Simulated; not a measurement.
# SmCl2, PBE +U: a self-consistent calculation at fixed positions

Program: an electronic-structure code (development build), plane waves with its own PAW datasets. The cell is a known structure type with other elements put in, at an estimated volume. It was generated, and needn't be a real material.

## Input

Lengths are in Å, energies in eV and positions fractional. Keys for the starting density, mixing and convergence are left out.

```yaml
crystal:
  lattice:
    - [0.0, 3.45554746, 3.45554746]
    - [3.45554746, 0.0, 3.45554746]
    - [3.45554746, 3.45554746, 0.0]
  atoms:
    - { symbol: Sm, position: [0.0, 0.0, 0.0], spin: 6.0 }
    - { symbol: Cl, position: [0.25, 0.25, 0.25] }
    - { symbol: Cl, position: [0.75, 0.75, 0.75] }
kpoints:
  mp_grid: { grid: [5, 5, 5], shift: [0.0, 0.0, 0.0] }
magnetization:
  spin_polarized: true
scf:
  occupations: { method: fermi_dirac, width: 0.0142 }
hamiltonian:
  pseudopotentials: { kind: paw }
  xc: pbe
  hubbard:
    projectors: all-electron-ortho-atomic
    sites: [{ species: Sm, l: f, u_eff: 2.25 }]
basis:
  ecutwfc: 420
```

## Result

- Free energy: -10410.4440 eV per cell, -3470.1480 eV per atom (its zero depends on the PAW datasets)
- Energy extrapolated to zero smearing: -10410.4440 eV per cell
- Valence electrons: 30
- k-points at the start of the run: 10
- Spin: collinear
- Total spin moment of the cell: about 6.0 μB

Electrons near each atom are the smooth valence density's integral over a sphere (radii in Å: Sm 1.40, Cl 1.28). The spheres may overlap, only waves up to 11 Å⁻¹ are summed, and the values aren't ionic charges. The spin moments are the program's own, from other spheres that don't overlap.

| Atom | Electrons | Spin moment, μB |
|---|---|---|
| Sm 1 | 13.75 | 5.87 |
| Cl 2 | 6.27 | -0.01 |
| Cl 3 | 6.27 | -0.01 |

Eigenvalues of the Hubbard occupation matrices (spin up; spin down):

- Sm 1 4f: 0.01 0.99 0.99 0.99 0.99 0.99 0.99; 0.00 0.00 0.00 0.00 0.00 0.00 0.01

Long-wave Fourier components of the smooth valence density, as the integral over the cell of the density times exp(-iG·r), in electrons:

| h k l | d, Å | Re | Im |
|---|---|---|---|
| 0 0 1 | 3.990 | 11.0 | 0.00 |
| 0 1 0 | 3.990 | 11.0 | 0.00 |
| 1 0 0 | 3.990 | 11.0 | 0.00 |
| 1 1 1 | 3.990 | 11.0 | 0.00 |
| 0 1 1 | 3.455 | 1.49 | 0.00 |
| 1 0 1 | 3.455 | 1.49 | 0.00 |
| 1 1 0 | 3.455 | 1.49 | 0.00 |
| 0 1 -1 | 2.443 | 12.1 | 0.00 |
| 1 0 -1 | 2.443 | 12.1 | 0.00 |
| 1 1 2 | 2.443 | 12.1 | 0.00 |
| 1 2 1 | 2.443 | 12.1 | 0.00 |
| 1 -1 0 | 2.443 | 12.1 | 0.00 |
| 2 1 1 | 2.443 | 12.1 | 0.00 |
| 0 1 2 | 2.084 | 5.69 | 0.00 |

This state isn't known to be the ground state. An open f shell has many self-consistent states, and a run often ends in a higher one.
